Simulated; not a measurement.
# Fe4C4O12, PBE +U: a self-consistent calculation at fixed positions

Program: an electronic-structure code (development build), plane waves with its own PAW datasets. The cell matches entry 9016154 of the Crystallography Open Database, at 1.045 times its volume per atom.

## Input

Lengths are in Å, energies in eV and positions fractional. Keys for the starting density, mixing and convergence are left out.

```yaml
crystal:
  lattice:
    - [0.0, 2.54729138, 8.48021368]
    - [-2.2060125, -1.27363554, 8.48021368]
    - [2.2060125, -1.27363554, 8.48021368]
  atoms:
    - { symbol: Fe, position: [0.0, 0.0, 0.0] }
    - { symbol: Fe, position: [0.5, 0.5, 0.5] }
    - { symbol: Fe, position: [0.25, 0.25, 0.25] }
    - { symbol: Fe, position: [0.75, 0.75, 0.75] }
    - { symbol: C, position: [0.125, 0.125, 0.125] }
    - { symbol: C, position: [0.625, 0.625, 0.625] }
    - { symbol: C, position: [0.375, 0.375, 0.375] }
    - { symbol: C, position: [0.875, 0.875, 0.875] }
    - { symbol: O, position: [0.125, 0.8363, 0.4137] }
    - { symbol: O, position: [0.625, 0.3363, 0.9137] }
    - { symbol: O, position: [0.4137, 0.125, 0.8363] }
    - { symbol: O, position: [0.9137, 0.625, 0.3363] }
    - { symbol: O, position: [0.3363, 0.9137, 0.625] }
    - { symbol: O, position: [0.8363, 0.4137, 0.125] }
    - { symbol: O, position: [0.375, 0.6637, 0.0863] }
    - { symbol: O, position: [0.875, 0.1637, 0.5863] }
    - { symbol: O, position: [0.0863, 0.375, 0.6637] }
    - { symbol: O, position: [0.5863, 0.875, 0.1637] }
    - { symbol: O, position: [0.1637, 0.5863, 0.875] }
    - { symbol: O, position: [0.6637, 0.0863, 0.375] }
kpoints:
  mp_grid: { grid: [5, 5, 5], shift: [0.0, 0.0, 0.0] }
magnetization:
  spin_polarized: true
scf:
  occupations: { method: fermi_dirac }
hamiltonian:
  pseudopotentials: { kind: paw }
  xc: pbe
  hubbard:
    projectors: all-electron-ortho-atomic
    sites: [{ species: Fe, l: d, u_eff: 4.98 }]
basis:
  ecutwfc: 420
```

## Result

- Free energy: -25714.7784 eV per cell, -1285.7389 eV per atom (its zero depends on the PAW datasets)
- Energy extrapolated to zero smearing: -25714.7784 eV per cell
- Valence electrons: 152
- k-points at the start of the run: 19
- Spin: collinear, with every site's spin moment under 0.01 μB

Electrons near each atom are the smooth valence density's integral over a sphere (radii in Å: Fe 1.40, C 1.06, O 0.95). The spheres may overlap, only waves up to 11 Å⁻¹ are summed, and the values aren't ionic charges.

| Atom | Electrons |
|---|---|
| Fe 1 | 17.19 |
| Fe 2 | 17.19 |
| Fe 3 | 17.19 |
| Fe 4 | 17.19 |
| C 5 | 6.14 |
| C 6 | 6.14 |
| C 7 | 6.14 |
| C 8 | 6.14 |
| O 9 | 6.11 |
| O 10 | 6.11 |
| O 11 | 6.11 |
| O 12 | 6.11 |
| O 13 | 6.11 |
| O 14 | 6.11 |
| O 15 | 6.11 |
| O 16 | 6.11 |
| O 17 | 6.11 |
| O 18 | 6.11 |
| O 19 | 6.11 |
| O 20 | 6.11 |

Long-wave Fourier components of the smooth valence density, as its integral over the cell times exp(-iG·r), in electrons:

| h k l | d, Å | Re | Im |
|---|---|---|---|
| 1 2 1 | 3.275 | 29.3 | 0.00 |
| 1 1 2 | 3.275 | 29.3 | 0.00 |
| 2 1 1 | 3.275 | 29.3 | 0.00 |
| 3 3 2 | 2.444 | 54.2 | 0.00 |
| 2 3 3 | 2.444 | 54.2 | 0.00 |
| 3 2 3 | 2.444 | 54.2 | 0.00 |
| 1 0 -1 | 2.206 | 23.5 | 0.00 |
| 1 -1 0 | 2.206 | 23.5 | 0.00 |
| 0 1 -1 | 2.206 | 23.5 | 0.00 |
| 4 4 4 | 2.120 | -8.67 | 0.00 |
| 1 3 2 | 1.957 | -28.5 | 0.00 |
| 2 3 1 | 1.957 | 28.5 | 0.00 |
| 3 1 2 | 1.957 | 28.5 | 0.00 |
| 3 2 1 | 1.957 | -28.5 | 0.00 |

This state isn't known to be the ground state.
